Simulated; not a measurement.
# ZrCo3B2, LDA: a self-consistent calculation at fixed positions

Program: an electronic-structure code (development build), plane waves with its own PAW datasets. The cell is strained, with displaced atoms. It was generated, and needn't be a real material.

## Input

Lengths are in Å, energies in eV and positions fractional. Keys for the starting density, mixing and convergence are left out.

```yaml
crystal:
  lattice:
    - [2.476186, 4.284911, -0.006777]
    - [-2.53301, 4.317719, -0.070815]
    - [0.040071, -0.028032, 3.107949]
  atoms:
    - { symbol: Zr, position: [0.9826, 0.989159, 0.008459] }
    - { symbol: Co, position: [0.499842, 0.419478, 0.539475] }
    - { symbol: Co, position: [0.460518, 0.048892, 0.535138] }
    - { symbol: Co, position: [0.982716, 0.501398, 0.530315] }
    - { symbol: B, position: [0.332498, 0.340514, 0.026688] }
    - { symbol: B, position: [0.722061, 0.650427, 0.967249] }
kpoints:
  mp_grid: { grid: [4, 4, 6], shift: [0.0, 0.5, 0.0] }
magnetization:
  spin_polarized: false
scf:
  occupations: { method: fermi_dirac }
hamiltonian:
  pseudopotentials: { kind: paw }
  xc: lda
basis:
  ecutwfc: 420
```

## Result

- Free energy: -19566.1257 eV per cell, -3261.0209 eV per atom (its zero depends on the PAW datasets)
- Energy extrapolated to zero smearing: -19566.0531 eV per cell
- Valence electrons: 69
- k-points at the start of the run: 48
- Spin: not polarised

Electrons near each atom are the smooth valence density's integral over a sphere (radii in Å: Zr 1.40, Co 1.39, B 1.15). The spheres may overlap, only waves up to 11 Å⁻¹ are summed, and the values aren't ionic charges.

| Atom | Electrons |
|---|---|
| Zr 1 | 10.01 |
| Co 2 | 17.85 |
| Co 3 | 17.71 |
| Co 4 | 17.61 |
| B 5 | 3.35 |
| B 6 | 3.05 |

Long-wave Fourier components of the smooth valence density, as its integral over the cell times exp(-iG·r), in electrons:

| h k l | d, Å | Re | Im |
|---|---|---|---|
| 0 1 0 | 4.352 | -7.51 | -10.9 |
| 1 0 0 | 4.304 | -7.39 | -0.86 |
| 1 1 0 | 4.301 | -10.6 | 8.33 |
| 0 0 1 | 3.107 | -28.7 | 8.22 |
| 0 1 -1 | 2.567 | 12.2 | 11.6 |
| 1 1 -1 | 2.540 | 17.1 | -1.36 |
| 1 0 1 | 2.535 | 14.8 | -1.13 |
| 1 -1 0 | 2.504 | -4.54 | -13.1 |
| 1 0 -1 | 2.504 | 14.5 | 5.35 |
| 1 2 0 | 2.502 | 1.11 | -3.67 |
| 1 1 1 | 2.497 | 15.0 | -6.42 |
| 0 1 1 | 2.492 | 15.4 | 6.32 |
| 2 1 0 | 2.474 | -3.76 | -5.10 |
| 0 2 0 | 2.176 | 27.1 | 3.00 |

This state isn't known to be the ground state.
